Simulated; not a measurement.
# Sc3Ag3Sn3, r2SCAN: a self-consistent calculation at fixed positions

Program: an electronic-structure code (development build), plane waves with its own PAW datasets. The cell is strained, with displaced atoms. It was generated, and needn't be a real material.

## Input

Lengths are in Å, energies in eV and positions fractional. Keys for the starting density, mixing and convergence are left out.

```yaml
crystal:
  lattice:
    - [3.447154, 6.341728, -0.186977]
    - [-3.570138, 6.412733, -0.118158]
    - [-0.042164, -0.107936, 4.383381]
  atoms:
    - { symbol: Sc, position: [0.591961, 0.390854, 0.531427] }
    - { symbol: Sc, position: [0.421442, 0.030348, 0.549649] }
    - { symbol: Sc, position: [0.021237, 0.572449, 0.440025] }
    - { symbol: Ag, position: [0.205639, 0.777129, 0.9327] }
    - { symbol: Ag, position: [0.717791, 0.042754, 0.014125] }
    - { symbol: Ag, position: [0.001751, 0.257565, 0.054973] }
    - { symbol: Sn, position: [0.68073, 0.642074, 0.033548] }
    - { symbol: Sn, position: [0.316588, 0.367019, 0.003456] }
    - { symbol: Sn, position: [0.018329, 0.003681, 0.479321] }
kpoints:
  mp_grid: { grid: [3, 3, 4], shift: [0.0, 0.5, 0.0] }
magnetization:
  spin_polarized: false
scf:
  occupations: { method: fermi_dirac }
  lower_state_search: "off"
hamiltonian:
  pseudopotentials: { kind: paw }
  xc: r2scan
basis:
  ecutwfc: 500
```

## Result

- Free energy: -47352.1156 eV per cell, -5261.3462 eV per atom (its zero depends on the PAW datasets)
- Energy extrapolated to zero smearing: -47352.0734 eV per cell
- Valence electrons: 132
- k-points at the start of the run: 19
- Spin: not polarised

Electrons near each atom are the smooth valence density's integral over a sphere (radii in Å: Sc 1.40, Ag 1.40, Sn 1.40). The spheres may overlap, only waves up to 11 Å⁻¹ are summed, and the values aren't ionic charges.

| Atom | Electrons |
|---|---|
| Sc 1 | 9.40 |
| Sc 2 | 9.34 |
| Sc 3 | 9.49 |
| Ag 4 | 18.26 |
| Ag 5 | 18.19 |
| Ag 6 | 18.28 |
| Sn 7 | 12.45 |
| Sn 8 | 12.61 |
| Sn 9 | 12.54 |

Long-wave Fourier components of the smooth valence density, as the integral over the cell of the density times exp(-iG·r), in electrons:

| h k l | d, Å | Re | Im |
|---|---|---|---|
| 1 1 0 | 6.370 | 11.5 | 3.82 |
| 0 1 0 | 6.199 | 8.48 | -8.17 |
| 1 0 0 | 6.093 | 13.5 | -1.89 |
| 0 0 1 | 4.379 | 31.5 | -3.00 |
| 1 1 -1 | 3.694 | 4.83 | -6.03 |
| 1 2 0 | 3.667 | 10.7 | 14.6 |
| 1 0 -1 | 3.627 | -5.92 | 11.5 |
| 2 1 0 | 3.601 | 11.6 | -18.6 |
| 0 1 -1 | 3.587 | 5.47 | -4.71 |
| 0 1 1 | 3.567 | -8.52 | 2.61 |
| 1 1 1 | 3.529 | -3.03 | 8.57 |
| 1 -1 0 | 3.508 | -2.47 | 6.76 |
| 1 0 1 | 3.489 | 10.3 | -6.57 |
| 2 2 0 | 3.185 | -1.80 | 3.25 |

This state isn't known to be the ground state.
